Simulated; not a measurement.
# CoN2C2S2, r2SCAN +U: a self-consistent calculation at fixed positions

Program: an electronic-structure code (development build), plane waves with its own PAW datasets. The cell is strained, with displaced atoms. It was generated, and needn't be a real material.

## Input

Lengths are in Å, energies in eV and positions fractional. Keys for the starting density, mixing and convergence are left out.

```yaml
crystal:
  lattice:
    - [0.003171, 3.669174, -0.00426]
    - [5.246965, -1.830051, 0.003204]
    - [1.717716, 0.008251, -5.836641]
  atoms:
    - { symbol: Co, position: [0.016657, 0.999081, 0.021166] }
    - { symbol: "N", position: [0.858138, 0.737835, 0.812369] }
    - { symbol: "N", position: [0.121254, 0.285168, 0.179748] }
    - { symbol: C, position: [0.763175, 0.522777, 0.775417] }
    - { symbol: C, position: [0.27393, 0.485053, 0.222982] }
    - { symbol: S, position: [0.624825, 0.246866, 0.736479] }
    - { symbol: S, position: [0.347622, 0.741129, 0.26005] }
kpoints:
  mp_grid: { grid: [5, 4, 3], shift: [0.5, 0.0, 0.5] }
magnetization:
  spin_polarized: true
scf:
  occupations: { method: cold, width: 0.0844 }
hamiltonian:
  pseudopotentials: { kind: paw }
  xc: r2scan
  hubbard:
    projectors: all-electron-ortho-atomic
    sites: [{ species: Co, l: d, u_eff: 1.86 }]
basis:
  ecutwfc: 500
```

## Result

- Free energy: -8213.0739 eV per cell, -1173.2963 eV per atom (its zero depends on the PAW datasets)
- Energy extrapolated to zero smearing: -8213.0739 eV per cell
- Valence electrons: 47
- k-points at the start of the run: 31
- Spin: collinear
- Total spin moment of the cell: about 3.0 μB

Electrons near each atom are the smooth valence density's integral over a sphere (radii in Å: Co 1.39, N 1.02, C 1.06, S 1.32). The spheres may overlap, only waves up to 11 Å⁻¹ are summed, and the values aren't ionic charges. The spin moments are the program's own, from other spheres that don't overlap.

| Atom | Electrons | Spin moment, μB |
|---|---|---|
| Co 1 | 16.28 | 2.47 |
| N 2 | 5.25 | 0.04 |
| N 3 | 5.39 | 0.05 |
| C 4 | 4.88 | 0.00 |
| C 5 | 5.24 | 0.00 |
| S 6 | 5.92 | 0.03 |
| S 7 | 6.19 | 0.02 |

Eigenvalues of the Hubbard occupation matrices (spin up; spin down):

- Co 1 3d: 0.98 0.99 0.99 0.99 1.00; 0.05 0.16 0.18 0.97 0.99

Long-wave Fourier components of the smooth valence density, as its integral over the cell times exp(-iG·r), in electrons:

| h k l | d, Å | Re | Im |
|---|---|---|---|
| 0 0 1 | 5.837 | 19.2 | -1.92 |
| 0 1 0 | 5.035 | 7.12 | 0.33 |
| 0 1 1 | 4.490 | 12.6 | -1.00 |
| 1 0 0 | 3.449 | 14.0 | -1.42 |
| 1 -1 0 | 3.446 | 13.8 | -1.05 |
| 0 1 -1 | 3.371 | 12.7 | 1.04 |
| 1 0 1 | 3.107 | 1.05 | -3.14 |
| 1 -1 -1 | 3.099 | 1.75 | 0.17 |
| 0 0 2 | 2.918 | -1.49 | -3.62 |
| 0 1 2 | 2.906 | 11.0 | -3.16 |
| 1 -1 1 | 2.852 | 25.5 | -2.07 |
| 1 0 -1 | 2.848 | 26.1 | 0.34 |
| 0 2 1 | 2.593 | 12.2 | -1.39 |
| 0 2 0 | 2.518 | 5.48 | 0.47 |

This state isn't known to be the ground state.
